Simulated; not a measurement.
# Tl3La, PBE: a self-consistent calculation at fixed positions

Program: an electronic-structure code (development build), plane waves with its own PAW datasets. The cell is a known structure type with other elements put in, then strained and with its atoms displaced. It was generated, and needn't be a real material.

## Input

Lengths are in Å, energies in eV and positions fractional. Keys for the starting density, mixing and convergence are left out.

```yaml
crystal:
  lattice:
    - [4.717958, -0.126045, -0.099179]
    - [-0.126045, 4.939178, -0.057196]
    - [-0.099179, -0.057196, 4.707672]
  atoms:
    - { symbol: Tl, position: [0.006452, 0.50024, 0.491569] }
    - { symbol: Tl, position: [0.511939, 0.99407, 0.504472] }
    - { symbol: Tl, position: [0.493257, 0.494457, 0.008447] }
    - { symbol: La, position: [0.997913, 0.002226, 0.008945] }
kpoints:
  mp_grid: { grid: [4, 4, 4], shift: [0.0, 0.0, 0.0] }
magnetization:
  spin_polarized: false
scf:
  occupations: { method: methfessel_paxton, width: 0.0919 }
  lower_state_search: "off"
hamiltonian:
  pseudopotentials: { kind: paw }
  xc: pbe
basis:
  ecutwfc: 420
```

## Result

- Free energy: -40583.8218 eV per cell, -10145.9554 eV per atom (its zero depends on the PAW datasets)
- Energy extrapolated to zero smearing: -40583.8221 eV per cell
- Valence electrons: 50
- k-points at the start of the run: 36
- Spin: not polarised

Electrons near each atom are the smooth valence density's integral over a sphere (radii in Å: Tl 1.40, La 1.40). The spheres may overlap, only waves up to 11 Å⁻¹ are summed, and the values aren't ionic charges.

| Atom | Electrons |
|---|---|
| Tl 1 | 11.34 |
| Tl 2 | 11.36 |
| Tl 3 | 11.33 |
| La 4 | 8.24 |

Long-wave Fourier components of the smooth valence density, as its integral over the cell times exp(-iG·r), in electrons:

| h k l | d, Å | Re | Im |
|---|---|---|---|
| 0 1 0 | 4.933 | -2.80 | -0.06 |
| 1 0 0 | 4.710 | -2.83 | 0.02 |
| 0 0 1 | 4.703 | -2.87 | -1.15 |
| 1 -1 0 | 3.500 | -2.96 | 1.41 |
| 0 1 -1 | 3.448 | -3.01 | -1.43 |
| 1 0 -1 | 3.402 | -2.99 | -0.04 |
| 0 1 1 | 3.362 | -3.09 | 0.13 |
| 1 1 0 | 3.320 | -3.09 | 1.20 |
| 1 0 1 | 3.259 | -3.12 | -0.99 |
| 1 -1 -1 | 2.827 | 22.8 | -0.45 |
| 1 -1 1 | 2.789 | 22.4 | -1.18 |
| 1 1 -1 | 2.775 | 22.2 | 0.34 |
| 1 1 1 | 2.654 | 20.9 | -0.36 |
| 0 2 0 | 2.466 | 18.7 | 0.69 |

This state isn't known to be the ground state.
